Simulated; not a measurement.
# S2O8H4, a composed functional: a self-consistent calculation at fixed positions

Program: an electronic-structure code (development build), plane waves with its own PAW datasets. The cell is a known structure type with other elements put in, at an estimated volume, with no exact symmetry. It was generated, and needn't be a real material.

## Input

Lengths are in Å, energies in eV and positions fractional. Keys for the starting density, mixing and convergence are left out.

```yaml
crystal:
  lattice:
    - [0.02714534, 4.53472941, 0.01614058]
    - [3.95573661, -2.24371999, 0.0417258]
    - [-1.02227572, 2.2343692, -7.88474386]
  atoms:
    - { symbol: S, position: [0.115284, 0.757243, 0.738327] }
    - { symbol: S, position: [0.928955, 0.251518, 0.252722] }
    - { symbol: O, position: [0.741224, 0.474264, 0.824351] }
    - { symbol: O, position: [0.054107, 0.959439, 0.671379] }
    - { symbol: O, position: [0.260082, 0.507094, 0.185725] }
    - { symbol: O, position: [0.925502, 0.005491, 0.318234] }
    - { symbol: O, position: [0.29547, 0.907215, 0.882696] }
    - { symbol: O, position: [0.252579, 0.577741, 0.595499] }
    - { symbol: O, position: [0.727839, 0.100266, 0.116336] }
    - { symbol: O, position: [0.734487, 0.404287, 0.399062] }
    - { symbol: H, position: [0.482193, 0.129178, 0.864963] }
    - { symbol: H, position: [0.262694, 0.408159, 0.642009] }
    - { symbol: H, position: [0.530863, 0.900668, 0.136681] }
    - { symbol: H, position: [0.769345, 0.618938, 0.362356] }
kpoints:
  mp_grid: { grid: [5, 5, 3], shift: [0.5, 0.0, 0.5] }
magnetization:
  spin_polarized: false
scf:
  occupations: { method: gaussian, width: 0.069 }
  lower_state_search: "off"
hamiltonian:
  pseudopotentials: { kind: paw }
  xc: { exchange: pbe, correlation: pbe }
basis:
  ecutwfc: 420
```

## Result

- Free energy: -6399.8691 eV per cell, -457.1335 eV per atom (its zero depends on the PAW datasets)
- Energy extrapolated to zero smearing: -6399.8691 eV per cell
- Valence electrons: 64
- k-points at the start of the run: 38
- Spin: not polarised

Electrons near each atom are the smooth valence density's integral over a sphere (radii in Å: S 1.32, O 0.95, H 0.66). The spheres may overlap, only waves up to 11 Å⁻¹ are summed, and the values aren't ionic charges.

| Atom | Electrons |
|---|---|
| S 1 | 10.53 |
| S 2 | 10.95 |
| O 3 | 5.75 |
| O 4 | 6.12 |
| O 5 | 5.97 |
| O 6 | 6.14 |
| O 7 | 6.15 |
| O 8 | 6.17 |
| O 9 | 6.21 |
| O 10 | 6.04 |
| H 11 | 1.07 |
| H 12 | 1.03 |
| H 13 | 1.16 |
| H 14 | 0.92 |

Long-wave Fourier components of the smooth valence density, as its integral over the cell times exp(-iG·r), in electrons:

| h k l | d, Å | Re | Im |
|---|---|---|---|
| 0 0 1 | 7.879 | -1.48 | -0.45 |
| 0 0 2 | 3.939 | -15.2 | -0.13 |
| 0 1 0 | 3.929 | -0.43 | -0.23 |
| 1 0 0 | 3.900 | 10.2 | 0.23 |
| 1 -1 1 | 3.853 | 12.2 | -1.21 |
| 1 0 1 | 3.760 | 4.49 | -0.08 |
| 1 -1 0 | 3.738 | -7.09 | 0.32 |
| 0 1 -1 | 3.735 | 17.6 | -0.87 |
| 0 1 1 | 3.332 | -5.88 | -0.84 |
| 1 0 -1 | 3.279 | -15.9 | 1.11 |
| 1 -1 2 | 3.238 | 14.4 | -1.34 |
| 1 0 2 | 3.044 | -19.1 | -1.34 |
| 1 -1 -1 | 3.043 | -21.4 | 1.60 |
| 0 1 -2 | 3.004 | -2.97 | 0.11 |

This state isn't known to be the ground state.
